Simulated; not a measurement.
# Sr2SbCoO6, PBE: a self-consistent calculation at fixed positions

Program: an electronic-structure code (development build), plane waves with its own PAW datasets. The cell is a slab in vacuum. It was generated, and needn't be a real material.

## Input

Lengths are in Å, energies in eV and positions fractional. Keys for the starting density, mixing and convergence are left out.

```yaml
crystal:
  lattice:
    - [5.527286, 0.0, 0.0]
    - [2.688477, 4.738334, 0.0]
    - [0.0, 0.0, 20.44177622]
  atoms:
    - { symbol: Sr, position: [0.018864, 0.052543, 0.53087574] }
    - { symbol: Sr, position: [0.685649, 0.696239, 0.41966962] }
    - { symbol: Sb, position: [0.681215, 0.725211, 0.58418486] }
    - { symbol: Co, position: [0.376889, 0.367493, 0.47663845] }
    - { symbol: O, position: [0.996863, 0.566636, 0.5401819] }
    - { symbol: O, position: [0.734479, 0.208127, 0.41581514] }
    - { symbol: O, position: [0.162138, 0.214927, 0.42131571] }
    - { symbol: O, position: [0.497904, 0.054336, 0.53487853] }
    - { symbol: O, position: [0.493036, 0.571955, 0.53503907] }
    - { symbol: O, position: [0.167791, 0.728286, 0.41980815] }
kpoints:
  mp_grid: { grid: [4, 4, 1], shift: [0.0, 0.0, 0.0] }
magnetization:
  spin_polarized: false
scf:
  occupations: { method: methfessel_paxton, width: 0.0124 }
  lower_state_search: "off"
hamiltonian:
  pseudopotentials: { kind: paw }
  xc: pbe
efield:
  axis: 3
  dipole_correction: true
basis:
  ecutwfc: 420
```

## Result

- Free energy: -22100.7354 eV per cell, -2210.0735 eV per atom (its zero depends on the PAW datasets)
- Energy extrapolated to zero smearing: -22100.7356 eV per cell
- Valence electrons: 88
- k-points at the start of the run: 10
- Spin: not polarised

Electrons near each atom are the smooth valence density's integral over a sphere (radii in Å: Sr 1.40, Sb 1.40, Co 1.39, O 0.95). The spheres may overlap, only waves up to 11 Å⁻¹ are summed, and the values aren't ionic charges.

| Atom | Electrons |
|---|---|
| Sr 1 | 8.03 |
| Sr 2 | 7.98 |
| Sb 3 | 14.25 |
| Co 4 | 16.82 |
| O 5 | 5.81 |
| O 6 | 5.38 |
| O 7 | 5.40 |
| O 8 | 5.78 |
| O 9 | 5.74 |
| O 10 | 5.39 |

Long-wave Fourier components of the smooth valence density, as its integral over the cell times exp(-iG·r), in electrons:

| h k l | d, Å | Re | Im |
|---|---|---|---|
| 0 0 1 | 20.442 | -80.7 | -2.56 |
| 0 0 2 | 10.221 | 61.1 | 4.03 |
| 0 0 3 | 6.814 | -35.4 | -3.59 |
| 0 0 4 | 5.110 | 10.8 | 1.09 |
| 1 0 0 | 4.807 | -11.8 | 1.59 |
| 1 1 0 | 4.742 | -8.72 | 3.82 |
| 0 1 0 | 4.738 | -10.4 | 2.45 |
| 1 0 1 | 4.680 | 5.79 | -1.68 |
| 1 0 -1 | 4.680 | 16.6 | 2.01 |
| 1 1 1 | 4.619 | 11.5 | -10.3 |
| 1 1 -1 | 4.619 | 3.33 | 0.48 |
| 0 1 1 | 4.616 | 2.76 | -0.12 |
| 0 1 -1 | 4.616 | 17.1 | -1.42 |
| 1 0 2 | 4.350 | -0.29 | -1.96 |

This state isn't known to be the ground state.
